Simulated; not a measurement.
# Mg2Ti2O6, r2SCAN +U: a self-consistent calculation at fixed positions

Program: an electronic-structure code (development build), plane waves with its own PAW datasets. The cell matches entry 9011261 of the Crystallography Open Database, at 1.010 times its volume per atom.

## Input

Lengths are in Å, energies in eV and positions fractional. Keys for the starting density, mixing and convergence are left out.

```yaml
crystal:
  lattice:
    - [2.53559563, 1.46392753, 4.6481121]
    - [-2.53559563, 1.46392753, 4.6481121]
    - [0.0, -2.92785505, 4.6481121]
  atoms:
    - { symbol: Mg, position: [0.3557, 0.3557, 0.3557] }
    - { symbol: Mg, position: [0.6443, 0.6443, 0.6443] }
    - { symbol: Ti, position: [0.1451, 0.1451, 0.1451] }
    - { symbol: Ti, position: [0.8549, 0.8549, 0.8549] }
    - { symbol: O, position: [0.56226, 0.9519, 0.22489] }
    - { symbol: O, position: [0.22489, 0.56226, 0.9519] }
    - { symbol: O, position: [0.9519, 0.22489, 0.56226] }
    - { symbol: O, position: [0.43774, 0.0481, 0.77511] }
    - { symbol: O, position: [0.77511, 0.43774, 0.0481] }
    - { symbol: O, position: [0.0481, 0.77511, 0.43774] }
kpoints:
  mp_grid: { grid: [4, 4, 4], shift: [0.0, 0.0, 0.0] }
magnetization:
  spin_polarized: false
scf:
  occupations: { method: fermi_dirac }
hamiltonian:
  pseudopotentials: { kind: paw }
  xc: r2scan
  hubbard:
    projectors: all-electron-ortho-atomic
    sites: [{ species: Ti, l: d, u_eff: 3.74 }]
basis:
  ecutwfc: 500
```

## Result

- Free energy: -12283.6795 eV per cell, -1228.3680 eV per atom (its zero depends on the PAW datasets)
- Energy extrapolated to zero smearing: -12283.6795 eV per cell
- Valence electrons: 80
- k-points at the start of the run: 14
- Spin: not polarised

Electrons near each atom are the smooth valence density's integral over a sphere (radii in Å: Mg 1.40, Ti 1.40, O 0.95). The spheres may overlap, only waves up to 11 Å⁻¹ are summed, and the values aren't ionic charges.

| Atom | Electrons |
|---|---|
| Mg 1 | 9.54 |
| Mg 2 | 9.54 |
| Ti 3 | 11.91 |
| Ti 4 | 11.91 |
| O 5 | 5.83 |
| O 6 | 5.83 |
| O 7 | 5.83 |
| O 8 | 5.83 |
| O 9 | 5.83 |
| O 10 | 5.83 |

Eigenvalues of the Hubbard occupation matrices (for one spin):

- Ti 3 3d: 0.15 0.15 0.15 0.29 0.29
- Ti 4 3d: 0.15 0.15 0.15 0.29 0.29

Long-wave Fourier components of the smooth valence density, as its integral over the cell times exp(-iG·r), in electrons:

| h k l | d, Å | Re | Im |
|---|---|---|---|
| 1 1 1 | 4.648 | -3.97 | 0.00 |
| 0 0 1 | 4.189 | 2.77 | 0.00 |
| 0 1 0 | 4.189 | 2.77 | 0.00 |
| 1 0 0 | 4.189 | 2.77 | 0.00 |
| 0 1 1 | 3.716 | -11.0 | 0.00 |
| 1 0 1 | 3.716 | -11.0 | 0.00 |
| 1 1 0 | 3.716 | -11.0 | 0.00 |
| 1 1 2 | 2.730 | -21.0 | 0.00 |
| 1 2 1 | 2.730 | -21.0 | 0.00 |
| 2 1 1 | 2.730 | -21.0 | 0.00 |
| 1 -1 0 | 2.536 | 13.8 | 0.00 |
| 0 1 -1 | 2.536 | 13.8 | 0.00 |
| 1 0 -1 | 2.536 | 13.8 | 0.00 |
| 1 2 2 | 2.354 | -0.59 | 0.00 |

This state isn't known to be the ground state.
